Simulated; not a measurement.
# Sb2Be2Na2, r2SCAN with spin-orbit coupling: a self-consistent calculation at fixed positions

Program: an electronic-structure code (development build), plane waves with its own PAW datasets. The cell matches entry 7221254 of the Crystallography Open Database, at 0.990 times its volume per atom.

## Input

Lengths are in Å, energies in eV and positions fractional. Keys for the starting density, mixing and convergence are left out.

```yaml
crystal:
  lattice:
    - [4.129559, 0.0, 0.0]
    - [-2.06478, 3.576304, 0.0]
    - [0.0, 0.0, 9.287522]
  atoms:
    - { symbol: Sb, position: [0.3333, 0.6667, 0.25] }
    - { symbol: Sb, position: [0.6666, 0.3333, 0.75] }
    - { symbol: Be, position: [0.3333, 0.6667, 0.75] }
    - { symbol: Be, position: [0.6666, 0.3333, 0.25] }
    - { symbol: Na, position: [0.0, 0.0, 0.0] }
    - { symbol: Na, position: [0.0, 0.0, 0.5] }
kpoints:
  mp_grid: { grid: [5, 5, 2], shift: [0.0, 0.0, 0.5] }
magnetization:
  noncollinear: true
  spin_orbit: true
scf:
  occupations: { method: fermi_dirac }
hamiltonian:
  pseudopotentials: { kind: paw_fr }
  xc: r2scan
basis:
  ecutwfc: 500
```

## Result

- Free energy: -16142.1857 eV per cell, -2690.3643 eV per atom (its zero depends on the PAW datasets)
- Energy extrapolated to zero smearing: -16142.1853 eV per cell
- Valence electrons: 52
- k-points at the start of the run: 9
- Spin: spinor wavefunctions, with every site's spin moment under 0.01 μB

Electrons near each atom are the smooth valence density's integral over a sphere (radii in Å: Sb 1.40, Be 1.31, Na 1.40). The spheres may overlap, only waves up to 11 Å⁻¹ are summed, and the values aren't ionic charges.

| Atom | Electrons |
|---|---|
| Sb 1 | 13.35 |
| Sb 2 | 13.35 |
| Be 3 | 1.86 |
| Be 4 | 1.86 |
| Na 5 | 8.22 |
| Na 6 | 8.22 |

Long-wave Fourier components of the smooth valence density, as its integral over the cell times exp(-iG·r), in electrons:

| h k l | d, Å | Re | Im |
|---|---|---|---|
| 0 0 2 | 4.644 | -10.7 | 0.00 |
| 0 1 0 | 3.576 | 3.14 | 0.00 |
| 1 0 0 | 3.576 | 3.14 | 0.00 |
| 1 -1 0 | 3.576 | 3.14 | 0.00 |
| 0 1 1 | 3.337 | 15.7 | 0.00 |
| 0 1 -1 | 3.337 | -15.7 | 0.00 |
| 1 0 1 | 3.337 | -15.7 | 0.00 |
| 1 0 -1 | 3.337 | 15.7 | 0.00 |
| 1 -1 1 | 3.337 | 15.7 | 0.00 |
| 1 -1 -1 | 3.337 | -15.7 | 0.00 |
| 0 1 2 | 2.833 | 21.9 | 0.00 |
| 0 1 -2 | 2.833 | 21.9 | 0.00 |
| 1 0 2 | 2.833 | 21.9 | 0.00 |
| 1 0 -2 | 2.833 | 21.9 | 0.00 |

This state isn't known to be the ground state.
